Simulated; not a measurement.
# BiH5, r2SCAN: a self-consistent calculation at fixed positions

Program: an electronic-structure code (development build), plane waves with its own PAW datasets. The system is an isolated atom, molecule or cluster in a periodic box.

## Input

Lengths are in Å, energies in eV and positions fractional. Keys for the starting density, mixing and convergence are left out.

```yaml
crystal:
  lattice:
    - [11.464285, 0.0, 0.0]
    - [0.0, 11.464285, 0.0]
    - [0.0, 0.0, 11.464285]
  atoms:
    - { symbol: Bi, position: [0.5, 0.5, 0.5] }
    - { symbol: H, position: [0.65944209, 0.5, 0.5] }
    - { symbol: H, position: [0.420278955, 0.638080901, 0.5] }
    - { symbol: H, position: [0.420278955, 0.361919099, 0.5] }
    - { symbol: H, position: [0.5, 0.5, 0.65944209] }
    - { symbol: H, position: [0.5, 0.5, 0.34055791] }
kpoints:
  mp_grid: { grid: [1, 1, 1], shift: [0.0, 0.0, 0.0] }
magnetization:
  spin_polarized: false
scf:
  occupations: { method: fermi_dirac }
  lower_state_search: "off"
hamiltonian:
  pseudopotentials: { kind: paw }
  xc: r2scan
basis:
  ecutwfc: 500
```

## Result

- Free energy: -12485.9042 eV per cell, -2080.9840 eV per atom (its zero depends on the PAW datasets)
- Energy extrapolated to zero smearing: -12485.9042 eV per cell
- Valence electrons: 20
- k-points at the start of the run: 1
- Spin: not polarised

Electrons near each atom are the smooth valence density's integral over a sphere (radii in Å: Bi 1.40, H 0.66). The spheres may overlap, only waves up to 11 Å⁻¹ are summed, and the values aren't ionic charges.

| Atom | Electrons |
|---|---|
| Bi 1 | 13.04 |
| H 2 | 0.63 |
| H 3 | 0.63 |
| H 4 | 0.63 |
| H 5 | 0.65 |
| H 6 | 0.65 |

Long-wave Fourier components of the smooth valence density, as its integral over the cell times exp(-iG·r), in electrons:

| h k l | d, Å | Re | Im |
|---|---|---|---|
| 0 0 1 | 11.464 | -18.1 | 0.00 |
| 0 1 0 | 11.464 | -18.4 | 0.00 |
| 1 0 0 | 11.464 | -18.4 | -0.13 |
| 0 1 1 | 8.107 | 16.6 | 0.00 |
| 0 1 -1 | 8.107 | 16.6 | 0.00 |
| 1 0 1 | 8.107 | 16.6 | 0.12 |
| 1 0 -1 | 8.107 | 16.6 | 0.12 |
| 1 1 0 | 8.107 | 17.0 | -0.23 |
| 1 -1 0 | 8.107 | 17.0 | -0.23 |
| 1 1 1 | 6.619 | -15.3 | 0.22 |
| 1 1 -1 | 6.619 | -15.3 | 0.22 |
| 1 -1 1 | 6.619 | -15.3 | 0.22 |
| 1 -1 -1 | 6.619 | -15.3 | 0.22 |
| 0 0 2 | 5.732 | 14.0 | 0.00 |

This state isn't known to be the ground state.
